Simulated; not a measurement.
# MgTl, r2SCAN: a self-consistent calculation at fixed positions

Program: an electronic-structure code (development build), plane waves with its own PAW datasets. The cell is a known structure type with other elements put in, at an estimated volume, with no exact symmetry. It was generated, and needn't be a real material.

## Input

Lengths are in Å, energies in eV and positions fractional. Keys for the starting density, mixing and convergence are left out.

```yaml
crystal:
  lattice:
    - [3.58204254, 0.00397989, 0.00458855]
    - [0.00397989, 3.5774892, -0.00469217]
    - [0.00458855, -0.00469217, 3.61111507]
  atoms:
    - { symbol: Mg, position: [0.014155, 0.996431, 0.014279] }
    - { symbol: Tl, position: [0.518135, 0.538964, 0.468332] }
kpoints:
  mp_grid: { grid: [5, 5, 5], shift: [0.0, 0.0, 0.5] }
magnetization:
  spin_polarized: false
scf:
  occupations: { method: fermi_dirac, width: 0.1452 }
  lower_state_search: "off"
hamiltonian:
  pseudopotentials: { kind: paw }
  xc: r2scan
basis:
  ecutwfc: 500
```

## Result

- Free energy: -13385.0157 eV per cell, -6692.5079 eV per atom (its zero depends on the PAW datasets)
- Energy extrapolated to zero smearing: -13384.9942 eV per cell
- Valence electrons: 23
- k-points at the start of the run: 63
- Spin: not polarised

Electrons near each atom are the smooth valence density's integral over a sphere (radii in Å: Mg 1.40, Tl 1.40). The spheres may overlap, only waves up to 11 Å⁻¹ are summed, and the values aren't ionic charges.

| Atom | Electrons |
|---|---|
| Mg 1 | 8.81 |
| Tl 2 | 11.40 |

Long-wave Fourier components of the smooth valence density, as its integral over the cell times exp(-iG·r), in electrons:

| h k l | d, Å | Re | Im |
|---|---|---|---|
| 0 0 1 | 3.611 | -0.53 | -2.33 |
| 1 0 0 | 3.582 | -0.62 | 0.26 |
| 0 1 0 | 3.578 | -0.40 | 2.18 |
| 1 0 1 | 2.546 | 12.0 | -0.69 |
| 0 1 -1 | 2.545 | 11.5 | -1.67 |
| 1 0 -1 | 2.540 | 11.8 | -1.71 |
| 0 1 1 | 2.538 | 12.1 | -0.69 |
| 1 1 0 | 2.534 | 11.7 | -2.39 |
| 1 -1 0 | 2.528 | 12.0 | 0.00 |
| 1 -1 1 | 2.075 | 1.95 | -2.49 |
| 1 1 -1 | 2.074 | 2.46 | 2.28 |
| 1 1 1 | 2.074 | 1.83 | -0.27 |
| 1 -1 -1 | 2.068 | 1.87 | 0.15 |
| 0 0 2 | 1.806 | 8.13 | 0.23 |

This state isn't known to be the ground state.
